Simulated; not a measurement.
# B4Ir4Tb2, r2SCAN: a self-consistent calculation at fixed positions

Program: an electronic-structure code (development build), plane waves with its own PAW datasets. The cell is a known structure type with other elements put in, then strained and with its atoms displaced. It was generated, and needn't be a real material.

## Input

Lengths are in Å, energies in eV and positions fractional. Keys for the starting density, mixing and convergence are left out.

```yaml
crystal:
  lattice:
    - [-0.101709, 4.548642, 3.035291]
    - [0.097571, -4.492486, 2.945951]
    - [5.328988, -0.1438, -2.994444]
  atoms:
    - { symbol: B, position: [0.678821, 0.818422, 0.249866] }
    - { symbol: B, position: [0.06437, 0.453509, 0.236818] }
    - { symbol: B, position: [0.3166, 0.191881, 0.767206] }
    - { symbol: B, position: [0.934354, 0.578149, 0.769018] }
    - { symbol: Ir, position: [0.746554, 0.530832, 0.992842] }
    - { symbol: Ir, position: [0.97123, 0.737839, 0.453035] }
    - { symbol: Ir, position: [0.264685, 0.51636, 0.040296] }
    - { symbol: Ir, position: [0.013884, 0.265871, 0.489799] }
    - { symbol: Tb, position: [0.396024, 0.110585, 0.277869] }
    - { symbol: Tb, position: [0.632714, 0.901285, 0.791454] }
kpoints:
  mp_grid: { grid: [4, 4, 4], shift: [0.0, 0.5, 0.5] }
magnetization:
  spin_polarized: true
scf:
  occupations: { method: fermi_dirac }
hamiltonian:
  pseudopotentials: { kind: paw }
  xc: r2scan
basis:
  ecutwfc: 500
```

## Result

- Free energy: -68340.8276 eV per cell, -6834.0828 eV per atom (its zero depends on the PAW datasets)
- Energy extrapolated to zero smearing: -68340.7535 eV per cell
- Valence electrons: 118
- k-points at the start of the run: 32
- Spin: collinear
- Total spin moment of the cell: about 12.1 μB

Electrons near each atom are the smooth valence density's integral over a sphere (radii in Å: B 1.15, Ir 1.40, Tb 1.40). The spheres may overlap, only waves up to 11 Å⁻¹ are summed, and the values aren't ionic charges. The spin moments are the program's own, from other spheres that don't overlap.

| Atom | Electrons | Spin moment, μB |
|---|---|---|
| B 1 | 3.62 | 0.00 |
| B 2 | 3.63 | -0.01 |
| B 3 | 2.97 | -0.01 |
| B 4 | 3.02 | -0.01 |
| Ir 5 | 16.78 | 0.00 |
| Ir 6 | 16.60 | 0.01 |
| Ir 7 | 16.70 | 0.00 |
| Ir 8 | 16.39 | 0.00 |
| Tb 9 | 16.77 | 5.93 |
| Tb 10 | 16.74 | 5.93 |

Long-wave Fourier components of the smooth valence density, as its integral over the cell times exp(-iG·r), in electrons:

| h k l | d, Å | Re | Im |
|---|---|---|---|
| 0 0 1 | 5.323 | 2.17 | -8.34 |
| 1 0 -1 | 4.593 | -7.02 | 5.95 |
| 0 1 0 | 4.524 | -7.59 | 3.44 |
| 1 -1 0 | 4.517 | -1.11 | 0.52 |
| 1 0 0 | 4.506 | 5.38 | 3.23 |
| 0 1 -1 | 4.444 | -10.6 | 4.52 |
| 1 -1 -1 | 3.521 | 20.1 | 3.14 |
| 1 -1 1 | 3.372 | -17.0 | 6.11 |
| 1 1 -1 | 2.990 | -0.08 | -0.04 |
| 1 0 -2 | 2.935 | 38.8 | 0.90 |
| 0 1 1 | 2.915 | -26.1 | 8.70 |
| 1 0 1 | 2.866 | -35.5 | 1.05 |
| 0 1 -2 | 2.852 | -29.1 | -8.61 |
| 0 0 2 | 2.662 | 8.84 | 11.8 |

This state isn't known to be the ground state. An open f shell has many self-consistent states, and a run often ends in a higher one.
